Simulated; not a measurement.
# Co3Rh3O6, PBE +U: a self-consistent calculation at fixed positions

Program: an electronic-structure code (development build), plane waves with its own PAW datasets. The cell is a known structure type with other elements put in, then strained and with its atoms displaced. It was generated, and needn't be a real material.

## Input

Lengths are in Å, energies in eV and positions fractional. Keys for the starting density, mixing and convergence are left out.

```yaml
crystal:
  lattice:
    - [4.966263, 0.019615, 0.058701]
    - [-2.466145, 4.279244, -0.007661]
    - [0.067531, 0.028812, 5.770658]
  atoms:
    - { symbol: Co, position: [0.483285, 0.983175, 0.329103] }
    - { symbol: Co, position: [0.995671, 0.50088, 0.670047] }
    - { symbol: Co, position: [0.502118, 0.51147, 0.998884] }
    - { symbol: Rh, position: [0.6564, 0.99838, 0.822838] }
    - { symbol: Rh, position: [0.00228, 0.640653, 0.160166] }
    - { symbol: Rh, position: [0.371933, 0.342113, 0.505043] }
    - { symbol: O, position: [0.422376, 0.199502, 0.135469] }
    - { symbol: O, position: [0.808301, 0.224002, 0.484671] }
    - { symbol: O, position: [0.778, 0.573284, 0.815692] }
    - { symbol: O, position: [0.183336, 0.408974, 0.84453] }
    - { symbol: O, position: [0.213471, 0.817462, 0.516801] }
    - { symbol: O, position: [0.599553, 0.774593, 0.181925] }
kpoints:
  mp_grid: { grid: [4, 4, 3], shift: [0.5, 0.0, 0.5] }
magnetization:
  spin_polarized: true
scf:
  occupations: { method: fermi_dirac }
hamiltonian:
  pseudopotentials: { kind: paw }
  xc: pbe
  hubbard:
    projectors: all-electron-ortho-atomic
    sites:
      - { species: Co, l: d, u_eff: 6.91 }
      - { species: Rh, l: d, u_eff: 2.95 }
basis:
  ecutwfc: 420
```

## Result

- Free energy: -37949.6855 eV per cell, -3162.4738 eV per atom (its zero depends on the PAW datasets)
- Energy extrapolated to zero smearing: -37949.6465 eV per cell
- Valence electrons: 138
- k-points at the start of the run: 24
- Spin: collinear
- Total spin moment of the cell: about 4.0 μB

Electrons near each atom are the smooth valence density's integral over a sphere (radii in Å: Co 1.39, Rh 1.40, O 0.95). The spheres may overlap, only waves up to 11 Å⁻¹ are summed, and the values aren't ionic charges. The spin moments are the program's own, from other spheres that don't overlap.

| Atom | Electrons | Spin moment, μB |
|---|---|---|
| Co 1 | 20.37 | 1.70 |
| Co 2 | 21.18 | 1.46 |
| Co 3 | 20.99 | 1.51 |
| Rh 4 | 16.14 | -1.35 |
| Rh 5 | 16.07 | 1.43 |
| Rh 6 | 16.09 | -1.39 |
| O 7 | 6.00 | 0.00 |
| O 8 | 5.94 | -0.07 |
| O 9 | 6.17 | -0.03 |
| O 10 | 6.01 | -0.04 |
| O 11 | 6.07 | -0.01 |
| O 12 | 6.09 | 0.01 |

Long-wave Fourier components of the smooth valence density, as its integral over the cell times exp(-iG·r), in electrons:

| h k l | d, Å | Re | Im |
|---|---|---|---|
| 0 0 1 | 5.769 | 0.55 | 1.79 |
| 1 0 0 | 4.312 | -20.3 | 1.11 |
| 0 1 0 | 4.289 | -20.3 | 1.19 |
| 1 -1 0 | 4.283 | -20.2 | -1.99 |
| 1 0 1 | 3.497 | -16.8 | 29.0 |
| 1 -1 1 | 3.464 | 2.68 | 3.13 |
| 0 1 1 | 3.458 | -1.59 | -1.61 |
| 0 1 -1 | 3.426 | -20.1 | 29.3 |
| 1 -1 -1 | 3.414 | 32.5 | 2.27 |
| 1 0 -1 | 3.413 | 1.64 | -3.28 |
| 0 0 2 | 2.885 | -0.90 | -2.15 |
| 1 1 0 | 2.486 | -27.1 | 17.0 |
| 2 -1 0 | 2.483 | -32.1 | -17.4 |
| 1 -2 0 | 2.470 | -24.3 | 21.7 |

This state isn't known to be the ground state.
